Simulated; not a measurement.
# SbSe4Na3, a composed functional: a self-consistent calculation at fixed positions

Program: an electronic-structure code (development build), plane waves with its own PAW datasets. The cell is strained, with displaced atoms. It was generated, and needn't be a real material.

## Input

Lengths are in Å, energies in eV and positions fractional. Keys for the starting density, mixing and convergence are left out.

```yaml
crystal:
  lattice:
    - [-3.638291, 3.748205, 3.888724]
    - [3.752411, -3.505812, 3.760451]
    - [3.474774, 3.342295, -3.64633]
  atoms:
    - { symbol: Sb, position: [0.991798, 0.999466, 0.987568] }
    - { symbol: Se, position: [0.381966, 0.37843, 0.370742] }
    - { symbol: Se, position: [0.614052, 0.004123, 0.999561] }
    - { symbol: Se, position: [0.997782, 0.989401, 0.613397] }
    - { symbol: Se, position: [0.995281, 0.620393, 0.993075] }
    - { symbol: Na, position: [0.002909, 0.498572, 0.493668] }
    - { symbol: Na, position: [0.509937, 0.997577, 0.505447] }
    - { symbol: Na, position: [0.5095, 0.506614, 0.007935] }
kpoints:
  mp_grid: { grid: [4, 4, 4], shift: [0.0, 0.0, 0.5] }
magnetization:
  spin_polarized: false
scf:
  occupations: { method: methfessel_paxton, width: 0.0195 }
  lower_state_search: "off"
hamiltonian:
  pseudopotentials: { kind: paw }
  xc: { exchange: r2scan, correlation: pbesol }
basis:
  ecutwfc: 500
```

## Result

- Free energy: -32922.9230 eV per cell, -4115.3654 eV per atom (its zero depends on the PAW datasets)
- Energy extrapolated to zero smearing: -32922.9230 eV per cell
- Valence electrons: 106
- k-points at the start of the run: 32
- Spin: not polarised

Electrons near each atom are the smooth valence density's integral over a sphere (radii in Å: Sb 1.40, Se 1.40, Na 1.40). The spheres may overlap, only waves up to 11 Å⁻¹ are summed, and the values aren't ionic charges.

| Atom | Electrons |
|---|---|
| Sb 1 | 13.37 |
| Se 2 | 15.12 |
| Se 3 | 15.11 |
| Se 4 | 15.30 |
| Se 5 | 15.15 |
| Na 6 | 8.22 |
| Na 7 | 8.23 |
| Na 8 | 8.18 |

Long-wave Fourier components of the smooth valence density, as the integral over the cell of the density times exp(-iG·r), in electrons:

| h k l | d, Å | Re | Im |
|---|---|---|---|
| 1 0 0 | 5.370 | 11.4 | 1.80 |
| 0 1 0 | 5.333 | 11.9 | 0.91 |
| 1 -1 0 | 5.176 | 11.4 | -0.78 |
| 1 0 -1 | 5.160 | 11.1 | -1.25 |
| 0 1 -1 | 5.024 | 12.2 | -2.43 |
| 0 0 1 | 4.937 | 11.6 | 0.13 |
| 1 1 -1 | 3.817 | -4.55 | -0.79 |
| 1 -1 -1 | 3.609 | -4.81 | 0.21 |
| 1 -1 1 | 3.537 | -3.65 | -1.39 |
| 1 1 0 | 3.126 | -2.49 | 27.6 |
| 2 0 -1 | 3.110 | -2.08 | -24.8 |
| 0 2 -1 | 3.035 | -2.34 | -28.4 |
| 2 -1 0 | 3.031 | -0.95 | -26.0 |
| 2 -1 -1 | 3.013 | -1.65 | -26.0 |

This state isn't known to be the ground state.
